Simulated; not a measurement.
# SrFeO2, r2SCAN: a self-consistent calculation at fixed positions

Program: an electronic-structure code (development build), plane waves with its own PAW datasets. The cell is strained, with displaced atoms. It was generated, and needn't be a real material.

## Input

Lengths are in Å, energies in eV and positions fractional. Keys for the starting density, mixing and convergence are left out.

```yaml
crystal:
  lattice:
    - [3.938383, 0.051896, 0.078042]
    - [0.051896, 3.898079, 0.108902]
    - [0.067947, 0.094815, 3.487734]
  atoms:
    - { symbol: Sr, position: [0.543696, 0.481266, 0.543043] }
    - { symbol: Fe, position: [0.97803, 0.980748, 0.016709] }
    - { symbol: O, position: [0.4655, 0.016812, 0.057717] }
    - { symbol: O, position: [0.008358, 0.481302, 0.001346] }
kpoints:
  mp_grid: { grid: [5, 5, 5], shift: [0.5, 0.0, 0.5] }
magnetization:
  spin_polarized: true
scf:
  occupations: { method: fermi_dirac }
hamiltonian:
  pseudopotentials: { kind: paw }
  xc: r2scan
basis:
  ecutwfc: 500
```

## Result

- Free energy: -9181.4009 eV per cell, -2295.3502 eV per atom (its zero depends on the PAW datasets)
- Energy extrapolated to zero smearing: -9181.3815 eV per cell
- Valence electrons: 38
- k-points at the start of the run: 63
- Spin: collinear
- Total spin moment of the cell: about 3.6 μB

Electrons near each atom are the smooth valence density's integral over a sphere (radii in Å: Sr 1.40, Fe 1.40, O 0.95). The spheres may overlap, only waves up to 11 Å⁻¹ are summed, and the values aren't ionic charges. The spin moments are the program's own, from other spheres that don't overlap.

| Atom | Electrons | Spin moment, μB |
|---|---|---|
| Sr 1 | 8.16 | -0.01 |
| Fe 2 | 15.91 | 3.13 |
| O 3 | 5.73 | 0.14 |
| O 4 | 5.75 | 0.15 |

Long-wave Fourier components of the smooth valence density, as the integral over the cell of the density times exp(-iG·r), in electrons:

| h k l | d, Å | Re | Im |
|---|---|---|---|
| 1 0 0 | 3.935 | 6.90 | 2.04 |
| 0 1 0 | 3.893 | 6.64 | -0.32 |
| 0 0 1 | 3.482 | 16.3 | -1.60 |
| 1 1 0 | 2.803 | 6.13 | 1.37 |
| 1 -1 0 | 2.734 | 6.35 | -2.03 |
| 0 1 1 | 2.668 | 14.0 | -2.78 |
| 1 0 1 | 2.659 | 13.9 | -1.34 |
| 1 0 -1 | 2.560 | 14.3 | 0.05 |
| 0 1 -1 | 2.528 | 13.1 | 4.17 |
| 1 1 1 | 2.257 | -0.52 | 3.38 |
| 1 -1 -1 | 2.162 | 0.24 | -0.15 |
| 1 -1 1 | 2.138 | 0.14 | 1.60 |
| 1 1 -1 | 2.116 | -0.58 | 1.12 |
| 2 0 0 | 1.968 | 15.6 | 2.11 |

This state isn't known to be the ground state.
